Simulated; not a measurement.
# F3CsMn, a composed functional: a self-consistent calculation at fixed positions

Program: an electronic-structure code (development build), plane waves with its own PAW datasets. The cell is a known structure type with other elements put in, then strained and with its atoms displaced. It was generated, and needn't be a real material.

## Input

Lengths are in Å, energies in eV and positions fractional. Keys for the starting density, mixing and convergence are left out.

```yaml
crystal:
  lattice:
    - [4.363828, -0.000276, -0.007291]
    - [-0.000276, 4.361578, -0.007863]
    - [-0.007291, -0.007863, 4.319342]
  atoms:
    - { symbol: F, position: [0.511834, 0.015223, 0.968559] }
    - { symbol: F, position: [0.956652, 0.48623, 0.992367] }
    - { symbol: F, position: [0.971832, 0.007919, 0.491564] }
    - { symbol: Cs, position: [0.460212, 0.497134, 0.484348] }
    - { symbol: Mn, position: [0.04963, 0.986018, 0.095605], spin: 4.5 }
kpoints:
  mp_grid: { grid: [3, 3, 3], shift: [0, 0, 0] }
magnetization:
  spin_polarized: true
scf:
  occupations: { method: fermi_dirac }
hamiltonian:
  pseudopotentials: { kind: paw }
  xc:
    exchange: pbe
    correlation: pbe
    exx: { coeff: 0.258, omega: 0.332 }
basis:
  ecutwfc: 420
```

## Result

The hybrid ran on the mesh above. Its free energy and density were then corrected to a 4×4×4 mesh, by adding the change that a PBE run showed between the two meshes.

- Free energy: -12002.8775 eV per cell, -2400.5755 eV per atom (its zero depends on the PAW datasets)
- Valence electrons: 45
- k-points at the start of the run: 14
- Spin: collinear
- Total spin moment of the cell: about 5.0 μB

Electrons near each atom are the smooth valence density's integral over a sphere (radii in Å: F 0.96, Cs 1.40, Mn 1.40). The spheres may overlap, only waves up to 11 Å⁻¹ are summed, and the values aren't ionic charges. The spin moments are the program's own, from other spheres that don't overlap.

| Atom | Electrons | Spin moment, μB |
|---|---|---|
| F 1 | 6.74 | 0.05 |
| F 2 | 6.73 | 0.05 |
| F 3 | 6.83 | 0.08 |
| Cs 4 | 6.72 | 0.01 |
| Mn 5 | 14.44 | 3.75 |

Long-wave Fourier components of the smooth valence density, as its integral over the cell times exp(-iG·r), in electrons:

| h k l | d, Å | Re | Im |
|---|---|---|---|
| 1 0 0 | 4.364 | 12.6 | -1.68 |
| 0 1 0 | 4.362 | 13.2 | -0.51 |
| 0 0 1 | 4.319 | 11.1 | -6.12 |
| 1 -1 0 | 3.085 | 7.00 | -3.25 |
| 1 1 0 | 3.085 | 7.98 | -1.81 |
| 1 0 -1 | 3.075 | 7.60 | 5.54 |
| 0 1 -1 | 3.075 | 5.35 | 5.13 |
| 1 0 1 | 3.065 | 3.57 | -7.41 |
| 0 1 1 | 3.063 | 6.58 | -4.98 |
| 1 1 -1 | 2.516 | -7.61 | 3.00 |
| 1 -1 1 | 2.511 | -11.2 | -12.0 |
| 1 -1 -1 | 2.510 | -7.50 | 0.93 |
| 1 1 1 | 2.504 | -9.87 | -10.5 |
| 2 0 0 | 2.182 | 19.9 | -1.22 |

This state isn't known to be the ground state.
